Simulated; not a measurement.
# Ni8B2La2, PBE: a self-consistent calculation at fixed positions

Program: an electronic-structure code (development build), plane waves with its own PAW datasets. The cell is a known structure type with other elements put in, then strained and with its atoms displaced. It was generated, and needn't be a real material.

## Input

Lengths are in Å, energies in eV and positions fractional. Keys for the starting density, mixing and convergence are left out.

```yaml
crystal:
  lattice:
    - [5.143985, 0.007239, -0.008347]
    - [-2.565723, 4.418753, 0.015531]
    - [-0.011489, 0.01805, 7.202072]
  atoms:
    - { symbol: Ni, position: [0.343215, 0.666513, 0.990868] }
    - { symbol: Ni, position: [0.602709, 0.295688, 0.978503] }
    - { symbol: B, position: [0.333568, 0.721342, 0.510834] }
    - { symbol: B, position: [0.640016, 0.323332, 0.533167] }
    - { symbol: La, position: [0.004278, 0.00287, 0.508498] }
    - { symbol: La, position: [0.983783, 0.005936, 0.981601] }
    - { symbol: Ni, position: [0.475045, 0.960493, 0.2673] }
    - { symbol: Ni, position: [0.500999, 0.484228, 0.268282] }
    - { symbol: Ni, position: [0.975106, 0.489518, 0.297185] }
    - { symbol: Ni, position: [0.000987, 0.512794, 0.757967] }
    - { symbol: Ni, position: [0.544184, 0.557615, 0.727172] }
    - { symbol: Ni, position: [0.462381, 0.962953, 0.706216] }
kpoints:
  mp_grid: { grid: [4, 4, 3], shift: [0.0, 0.0, 0.5] }
magnetization:
  spin_polarized: false
scf:
  occupations: { method: fermi_dirac }
  lower_state_search: "off"
hamiltonian:
  pseudopotentials: { kind: paw }
  xc: pbe
basis:
  ecutwfc: 420
```

## Result

- Free energy: -59532.3203 eV per cell, -4961.0267 eV per atom (its zero depends on the PAW datasets)
- Energy extrapolated to zero smearing: -59532.1979 eV per cell
- Valence electrons: 172
- k-points at the start of the run: 26
- Spin: not polarised

Electrons near each atom are the smooth valence density's integral over a sphere (radii in Å: Ni 1.38, B 1.15, La 1.40). The spheres may overlap, only waves up to 11 Å⁻¹ are summed, and the values aren't ionic charges.

| Atom | Electrons |
|---|---|
| Ni 1 | 17.86 |
| Ni 2 | 17.75 |
| B 3 | 3.06 |
| B 4 | 2.73 |
| La 5 | 8.40 |
| La 6 | 8.33 |
| Ni 7 | 17.85 |
| Ni 8 | 17.70 |
| Ni 9 | 17.67 |
| Ni 10 | 17.91 |
| Ni 11 | 18.05 |
| Ni 12 | 18.41 |

Long-wave Fourier components of the smooth valence density, as its integral over the cell times exp(-iG·r), in electrons:

| h k l | d, Å | Re | Im |
|---|---|---|---|
| 0 0 1 | 7.202 | 13.7 | 5.62 |
| 1 0 0 | 4.452 | -40.7 | -2.71 |
| 1 -1 0 | 4.441 | -33.0 | -1.90 |
| 0 1 0 | 4.422 | -31.4 | 10.1 |
| 1 -1 -1 | 3.789 | -4.07 | 1.66 |
| 1 0 -1 | 3.787 | -11.0 | -3.38 |
| 1 0 1 | 3.787 | -13.7 | -2.00 |
| 0 1 1 | 3.777 | -15.9 | -3.53 |
| 1 -1 1 | 3.771 | -4.63 | 0.34 |
| 0 1 -1 | 3.760 | -1.72 | -2.88 |
| 0 0 2 | 3.601 | -39.5 | 9.69 |
| 1 -1 -2 | 2.804 | 15.4 | 7.62 |
| 1 0 -2 | 2.800 | 14.9 | -14.0 |
| 1 0 2 | 2.800 | 10.9 | 6.56 |

This state isn't known to be the ground state.
